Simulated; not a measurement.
# Pr3Se3Pd3, PBE: a self-consistent calculation at fixed positions

Program: an electronic-structure code (development build), plane waves with its own PAW datasets. The cell is a known structure type with other elements put in, at an estimated volume. It was generated, and needn't be a real material.

## Input

Lengths are in Å, energies in eV and positions fractional. Keys for the starting density, mixing and convergence are left out.

```yaml
crystal:
  lattice:
    - [7.78173963, 0.0, 0.0]
    - [-3.89086982, 6.73918871, 0.0]
    - [0.0, 0.0, 4.26830033]
  atoms:
    - { symbol: Pr, position: [0.5862, 0.0, 0.0] }
    - { symbol: Pr, position: [0.4138, 0.4138, 0.0] }
    - { symbol: Pr, position: [0.0, 0.5862, 0.0] }
    - { symbol: Se, position: [0.2391, 0.0, 0.5] }
    - { symbol: Se, position: [0.7609, 0.7609, 0.5] }
    - { symbol: Se, position: [0.0, 0.2391, 0.5] }
    - { symbol: Pd, position: [0.0, 0.0, 0.0] }
    - { symbol: Pd, position: [0.6667, 0.3333, 0.5] }
    - { symbol: Pd, position: [0.3333, 0.6667, 0.5] }
kpoints:
  mp_grid: { grid: [3, 3, 4], shift: [0.0, 0.0, 0.5] }
magnetization:
  spin_polarized: true
scf:
  occupations: { method: fermi_dirac }
hamiltonian:
  pseudopotentials: { kind: paw }
  xc: pbe
basis:
  ecutwfc: 420
```

## Result

- Free energy: -58137.6532 eV per cell, -6459.7392 eV per atom (its zero depends on the PAW datasets)
- Energy extrapolated to zero smearing: -58137.3710 eV per cell
- Valence electrons: 141
- k-points at the start of the run: 8
- Spin: collinear
- Total spin moment of the cell: about 7.4 μB

Electrons near each atom are the smooth valence density's integral over a sphere (radii in Å: Pr 1.40, Se 1.40, Pd 1.40). The spheres may overlap, only waves up to 11 Å⁻¹ are summed, and the values aren't ionic charges. The spin moments are the program's own, from other spheres that don't overlap.

| Atom | Electrons | Spin moment, μB |
|---|---|---|
| Pr 1 | 10.36 | 2.32 |
| Pr 2 | 10.36 | 2.32 |
| Pr 3 | 10.36 | 2.32 |
| Se 4 | 14.89 | -0.01 |
| Se 5 | 14.89 | -0.01 |
| Se 6 | 14.89 | -0.01 |
| Pd 7 | 17.16 | -0.02 |
| Pd 8 | 17.18 | -0.01 |
| Pd 9 | 17.18 | -0.01 |

Long-wave Fourier components of the smooth valence density, as its integral over the cell times exp(-iG·r), in electrons:

| h k l | d, Å | Re | Im |
|---|---|---|---|
| 0 1 0 | 6.739 | 9.05 | 0.00 |
| 1 0 0 | 6.739 | 9.05 | 0.00 |
| 1 -1 0 | 6.739 | 9.03 | 0.00 |
| 0 0 1 | 4.268 | -28.8 | 0.00 |
| 1 1 0 | 3.891 | 21.3 | -8.82 |
| 1 -2 0 | 3.891 | 21.3 | -8.82 |
| 2 -1 0 | 3.891 | 21.3 | 8.82 |
| 0 1 1 | 3.606 | 7.75 | 0.00 |
| 0 1 -1 | 3.606 | 7.75 | 0.00 |
| 1 0 1 | 3.606 | 7.75 | 0.00 |
| 1 0 -1 | 3.606 | 7.75 | 0.00 |
| 1 -1 1 | 3.606 | 7.76 | 0.00 |
| 1 -1 -1 | 3.606 | 7.76 | 0.00 |
| 0 2 0 | 3.370 | 1.14 | 0.00 |

This state isn't known to be the ground state. An open f shell has many self-consistent states, and a run often ends in a higher one.
